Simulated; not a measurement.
# Re2Cu2O8, a composed functional: a self-consistent calculation at fixed positions

Program: an electronic-structure code (development build), plane waves with its own PAW datasets. The cell is a known structure type with other elements put in, at an estimated volume. It was generated, and needn't be a real material.

## Input

Lengths are in Å, energies in eV and positions fractional. Keys for the starting density, mixing and convergence are left out.

```yaml
crystal:
  lattice:
    - [4.82313668, 0.0, 0.0]
    - [0.0, 5.65635364, 0.0]
    - [-0.2458771, 0.0, 5.09652263]
  atoms:
    - { symbol: Re, position: [0.0, 0.16966, 0.25] }
    - { symbol: Re, position: [0.0, 0.83034, 0.75] }
    - { symbol: Cu, position: [0.5, 0.6811, 0.25] }
    - { symbol: Cu, position: [0.5, 0.3189, 0.75] }
    - { symbol: O, position: [0.2078, 0.1056, 0.9375] }
    - { symbol: O, position: [0.7922, 0.1056, 0.5625] }
    - { symbol: O, position: [0.7922, 0.8944, 0.0625] }
    - { symbol: O, position: [0.2078, 0.8944, 0.4375] }
    - { symbol: O, position: [0.2595, 0.3712, 0.3881] }
    - { symbol: O, position: [0.7405, 0.3712, 0.1119] }
    - { symbol: O, position: [0.7405, 0.6288, 0.6119] }
    - { symbol: O, position: [0.2595, 0.6288, 0.8881] }
kpoints:
  mp_grid: { grid: [4, 3, 4], shift: [0.0, 0.0, 0.0] }
magnetization:
  spin_polarized: false
scf:
  occupations: { method: fermi_dirac }
  lower_state_search: "off"
hamiltonian:
  pseudopotentials: { kind: paw }
  xc: { exchange: { rpw86: 0.7, slater: 0.3 }, correlation: lyp }
basis:
  ecutwfc: 420
```

## Result

- Free energy: -39361.4791 eV per cell, -3280.1233 eV per atom (its zero depends on the PAW datasets)
- Energy extrapolated to zero smearing: -39361.4436 eV per cell
- Valence electrons: 116
- k-points at the start of the run: 20
- Spin: not polarised

Electrons near each atom are the smooth valence density's integral over a sphere (radii in Å: Re 1.40, Cu 1.40, O 0.95). The spheres may overlap, only waves up to 11 Å⁻¹ are summed, and the values aren't ionic charges.

| Atom | Electrons |
|---|---|
| Re 1 | 14.56 |
| Re 2 | 14.56 |
| Cu 3 | 18.37 |
| Cu 4 | 18.37 |
| O 5 | 5.73 |
| O 6 | 5.73 |
| O 7 | 5.73 |
| O 8 | 5.73 |
| O 9 | 5.68 |
| O 10 | 5.68 |
| O 11 | 5.68 |
| O 12 | 5.68 |

Long-wave Fourier components of the smooth valence density, as its integral over the cell times exp(-iG·r), in electrons:

| h k l | d, Å | Re | Im |
|---|---|---|---|
| 0 1 0 | 5.656 | -0.68 | 0.00 |
| 1 0 0 | 4.817 | -6.80 | 0.00 |
| 0 1 1 | 3.786 | 7.08 | 0.00 |
| 0 1 -1 | 3.786 | -7.08 | 0.00 |
| 1 1 0 | 3.668 | 27.0 | 0.00 |
| 1 -1 0 | 3.668 | 27.0 | 0.00 |
| 1 1 -1 | 3.030 | 38.8 | 0.00 |
| 1 -1 -1 | 3.030 | -38.8 | 0.00 |
| 1 1 1 | 2.926 | -38.0 | 0.00 |
| 1 -1 1 | 2.926 | 38.0 | 0.00 |
| 0 2 0 | 2.828 | -23.0 | 0.00 |
| 0 0 2 | 2.548 | -26.2 | 0.00 |
| 0 2 1 | 2.473 | -15.3 | 0.00 |
| 0 2 -1 | 2.473 | 15.3 | 0.00 |

This state isn't known to be the ground state.
